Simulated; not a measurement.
# Ga2Pd2K2O6, r2SCAN: a self-consistent calculation at fixed positions

Program: an electronic-structure code (development build), plane waves with its own PAW datasets. The cell is a known structure type with other elements put in, at an estimated volume. It was generated, and needn't be a real material.

## Input

Lengths are in Å, energies in eV and positions fractional. Keys for the starting density, mixing and convergence are left out.

```yaml
crystal:
  lattice:
    - [0.0, 3.764589, 0.0]
    - [6.301659, -1.882294, 0.0]
    - [1.817251, 0.0, -6.796312]
  atoms:
    - { symbol: Ga, position: [0.65034, 0.30068, 0.92053] }
    - { symbol: Ga, position: [0.34966, 0.69932, 0.07947] }
    - { symbol: Pd, position: [0.00657, 0.01314, 0.22218] }
    - { symbol: Pd, position: [0.99343, 0.98686, 0.77782] }
    - { symbol: K, position: [0.35705, 0.7141, 0.56401] }
    - { symbol: K, position: [0.64295, 0.2859, 0.43599] }
    - { symbol: O, position: [0.8318, 0.6636, 0.8674] }
    - { symbol: O, position: [0.1682, 0.3364, 0.1326] }
    - { symbol: O, position: [0.4937, 0.9874, 0.8019] }
    - { symbol: O, position: [0.5063, 0.0126, 0.1981] }
    - { symbol: O, position: [0.1516, 0.3032, 0.7212] }
    - { symbol: O, position: [0.8484, 0.6968, 0.2788] }
kpoints:
  mp_grid: { grid: [5, 3, 3], shift: [0.0, 0.0, 0.0] }
magnetization:
  spin_polarized: false
scf:
  occupations: { method: fermi_dirac }
  lower_state_search: "off"
hamiltonian:
  pseudopotentials: { kind: paw }
  xc: r2scan
basis:
  ecutwfc: 500
```

## Result

- Free energy: -28044.9516 eV per cell, -2337.0793 eV per atom (its zero depends on the PAW datasets)
- Energy extrapolated to zero smearing: -28044.9355 eV per cell
- Valence electrons: 116
- k-points at the start of the run: 23
- Spin: not polarised

Electrons near each atom are the smooth valence density's integral over a sphere (radii in Å: Ga 1.40, Pd 1.40, K 1.40, O 0.95). The spheres may overlap, only waves up to 11 Å⁻¹ are summed, and the values aren't ionic charges.

| Atom | Electrons |
|---|---|
| Ga 1 | 11.57 |
| Ga 2 | 11.57 |
| Pd 3 | 18.17 |
| Pd 4 | 18.17 |
| K 5 | 7.93 |
| K 6 | 7.93 |
| O 7 | 5.61 |
| O 8 | 5.61 |
| O 9 | 5.79 |
| O 10 | 5.79 |
| O 11 | 5.62 |
| O 12 | 5.62 |

Long-wave Fourier components of the smooth valence density, as its integral over the cell times exp(-iG·r), in electrons:

| h k l | d, Å | Re | Im |
|---|---|---|---|
| 0 0 1 | 6.796 | 21.3 | 0.00 |
| 0 1 0 | 6.088 | 22.8 | 0.00 |
| 0 1 1 | 5.260 | 7.01 | 0.00 |
| 0 1 -1 | 4.045 | -2.50 | 0.00 |
| 1 0 0 | 3.597 | 8.28 | 0.00 |
| 1 -1 0 | 3.597 | 8.28 | 0.00 |
| 0 0 2 | 3.398 | -23.1 | 0.00 |
| 0 1 2 | 3.359 | -22.0 | 0.00 |
| 1 0 1 | 3.284 | -3.00 | 0.00 |
| 1 -1 -1 | 3.284 | -2.99 | 0.00 |
| 0 2 1 | 3.092 | -7.01 | 0.00 |
| 1 0 -1 | 3.083 | 2.81 | 0.00 |
| 1 -1 1 | 3.083 | 2.81 | 0.00 |
| 0 2 0 | 3.044 | -2.94 | 0.00 |

This state isn't known to be the ground state.
